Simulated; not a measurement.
# Li4In4S8, r2SCAN: a self-consistent calculation at fixed positions

Program: an electronic-structure code (development build), plane waves with its own PAW datasets. The cell matches entry 1508502 of the Crystallography Open Database, at 0.977 times its volume per atom.

## Input

Lengths are in Å, energies in eV and positions fractional. Keys for the starting density, mixing and convergence are left out.

```yaml
crystal:
  lattice:
    - [6.422805, 0.0, 0.0]
    - [0.0, 6.832539, 0.0]
    - [0.0, 0.0, 7.986342]
  atoms:
    - { symbol: Li, position: [0.5744, 0.0912, 0.3879] }
    - { symbol: Li, position: [0.5744, 0.5912, 0.1121] }
    - { symbol: Li, position: [0.0744, 0.9088, 0.6121] }
    - { symbol: Li, position: [0.0744, 0.4088, 0.8879] }
    - { symbol: In, position: [0.0625, 0.41946, 0.37442] }
    - { symbol: In, position: [0.0625, 0.91946, 0.12558] }
    - { symbol: In, position: [0.5625, 0.58054, 0.62558] }
    - { symbol: In, position: [0.5625, 0.08054, 0.87442] }
    - { symbol: S, position: [0.1882, 0.5842, 0.1263] }
    - { symbol: S, position: [0.1882, 0.0842, 0.3737] }
    - { symbol: S, position: [0.6882, 0.4158, 0.8737] }
    - { symbol: S, position: [0.6882, 0.9158, 0.6263] }
    - { symbol: S, position: [0.6821, 0.4198, 0.3704] }
    - { symbol: S, position: [0.6821, 0.9198, 0.1296] }
    - { symbol: S, position: [0.1821, 0.5802, 0.6296] }
    - { symbol: S, position: [0.1821, 0.0802, 0.8704] }
kpoints:
  mp_grid: { grid: [3, 3, 3], shift: [0.5, 0.0, 0.5] }
magnetization:
  spin_polarized: false
scf:
  occupations: { method: fermi_dirac, width: 0.0781 }
  lower_state_search: "off"
hamiltonian:
  pseudopotentials: { kind: paw }
  xc: r2scan
basis:
  ecutwfc: 500
```

## Result

- Free energy: -30532.2562 eV per cell, -1908.2660 eV per atom (its zero depends on the PAW datasets)
- Energy extrapolated to zero smearing: -30532.2562 eV per cell
- Valence electrons: 112
- k-points at the start of the run: 8
- Spin: not polarised

Electrons near each atom are the smooth valence density's integral over a sphere (radii in Å: Li 1.40, In 1.40, S 1.32). The spheres may overlap, only waves up to 11 Å⁻¹ are summed, and the values aren't ionic charges.

| Atom | Electrons |
|---|---|
| Li 1 | 2.91 |
| Li 2 | 2.91 |
| Li 3 | 2.91 |
| Li 4 | 2.91 |
| In 5 | 11.58 |
| In 6 | 11.58 |
| In 7 | 11.58 |
| In 8 | 11.58 |
| S 9 | 5.45 |
| S 10 | 5.45 |
| S 11 | 5.45 |
| S 12 | 5.45 |
| S 13 | 5.43 |
| S 14 | 5.43 |
| S 15 | 5.43 |
| S 16 | 5.43 |

Long-wave Fourier components of the smooth valence density, as its integral over the cell times exp(-iG·r), in electrons:

| h k l | d, Å | Re | Im |
|---|---|---|---|
| 0 1 1 | 5.192 | 19.4 | 0.00 |
| 0 1 -1 | 5.192 | 19.4 | 0.00 |
| 1 0 1 | 5.005 | -8.33 | -20.8 |
| 1 0 -1 | 5.005 | 8.33 | 20.8 |
| 1 1 1 | 4.038 | 3.53 | 8.47 |
| 1 1 -1 | 4.038 | 3.53 | 8.47 |
| 1 -1 1 | 4.038 | -3.53 | -8.47 |
| 1 -1 -1 | 4.038 | -3.53 | -8.47 |
| 0 0 2 | 3.993 | -0.04 | 0.00 |
| 0 1 2 | 3.448 | 33.6 | 0.00 |
| 0 1 -2 | 3.448 | -33.6 | 0.00 |
| 0 2 0 | 3.416 | 34.3 | 0.00 |
| 2 0 0 | 3.211 | 10.6 | -46.1 |
| 0 2 1 | 3.141 | 13.9 | 0.00 |

This state isn't known to be the ground state.
